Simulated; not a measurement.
# Ti4O6, PBE: a self-consistent calculation at fixed positions

Program: an electronic-structure code (development build), plane waves with its own PAW datasets. The cell is strained, with displaced atoms. It was generated, and needn't be a real material.

## Input

Lengths are in Å, energies in eV and positions fractional. Keys for the starting density, mixing and convergence are left out.

```yaml
crystal:
  lattice:
    - [5.38459799, -0.11082232, 0.13984317]
    - [2.85328665, 4.33242444, 0.1115825]
    - [3.0227374, 1.52573084, 4.27532176]
  atoms:
    - { symbol: Ti, position: [0.10012794, 0.0980072, 0.10648688] }
    - { symbol: Ti, position: [0.41711924, 0.39668602, 0.38083837] }
    - { symbol: Ti, position: [0.88274108, 0.91782761, 0.89992448] }
    - { symbol: Ti, position: [0.60157587, 0.59519979, 0.59463831] }
    - { symbol: O, position: [0.7075505, 0.78556899, 0.24448733] }
    - { symbol: O, position: [0.24087629, 0.70453322, 0.79718151] }
    - { symbol: O, position: [0.80884654, 0.2438421, 0.68358649] }
    - { symbol: O, position: [0.30201388, 0.20195258, 0.75554868] }
    - { symbol: O, position: [0.75490443, 0.3100453, 0.18976652] }
    - { symbol: O, position: [0.19836802, 0.76315497, 0.29811855] }
kpoints:
  mp_grid: { grid: [4, 5, 4], shift: [0.0, 0.5, 0.5] }
magnetization:
  spin_polarized: false
scf:
  occupations: { method: fermi_dirac }
  lower_state_search: "off"
hamiltonian:
  pseudopotentials: { kind: paw }
  xc: pbe
basis:
  ecutwfc: 420
```

## Result

- Free energy: -13378.6662 eV per cell, -1337.8666 eV per atom (its zero depends on the PAW datasets)
- Energy extrapolated to zero smearing: -13378.6209 eV per cell
- Valence electrons: 84
- k-points at the start of the run: 40
- Spin: not polarised

Electrons near each atom are the smooth valence density's integral over a sphere (radii in Å: Ti 1.40, O 0.95). The spheres may overlap, only waves up to 11 Å⁻¹ are summed, and the values aren't ionic charges.

| Atom | Electrons |
|---|---|
| Ti 1 | 16.55 |
| Ti 2 | 15.62 |
| Ti 3 | 16.52 |
| Ti 4 | 15.91 |
| O 5 | 6.61 |
| O 6 | 6.30 |
| O 7 | 6.68 |
| O 8 | 6.35 |
| O 9 | 6.60 |
| O 10 | 6.56 |

Long-wave Fourier components of the smooth valence density, as its integral over the cell times exp(-iG·r), in electrons:

| h k l | d, Å | Re | Im |
|---|---|---|---|
| 1 1 1 | 4.465 | -2.35 | 0.32 |
| 1 0 0 | 4.203 | -0.13 | 1.59 |
| 0 0 1 | 4.182 | 0.48 | -1.40 |
| 0 1 0 | 4.092 | 0.55 | -0.85 |
| 1 0 1 | 3.787 | 18.7 | 0.11 |
| 0 1 1 | 3.662 | 19.3 | 0.79 |
| 1 1 0 | 3.549 | 20.0 | -0.98 |
| 1 1 2 | 2.719 | -29.7 | -1.81 |
| 2 1 1 | 2.682 | -29.3 | 0.15 |
| 1 2 1 | 2.582 | -28.0 | -0.23 |
| 1 -1 0 | 2.554 | 17.6 | -0.69 |
| 1 0 -1 | 2.517 | 16.5 | -0.84 |
| 0 1 -1 | 2.506 | 16.6 | -1.28 |
| 2 1 2 | 2.357 | -0.40 | 0.73 |

This state isn't known to be the ground state.
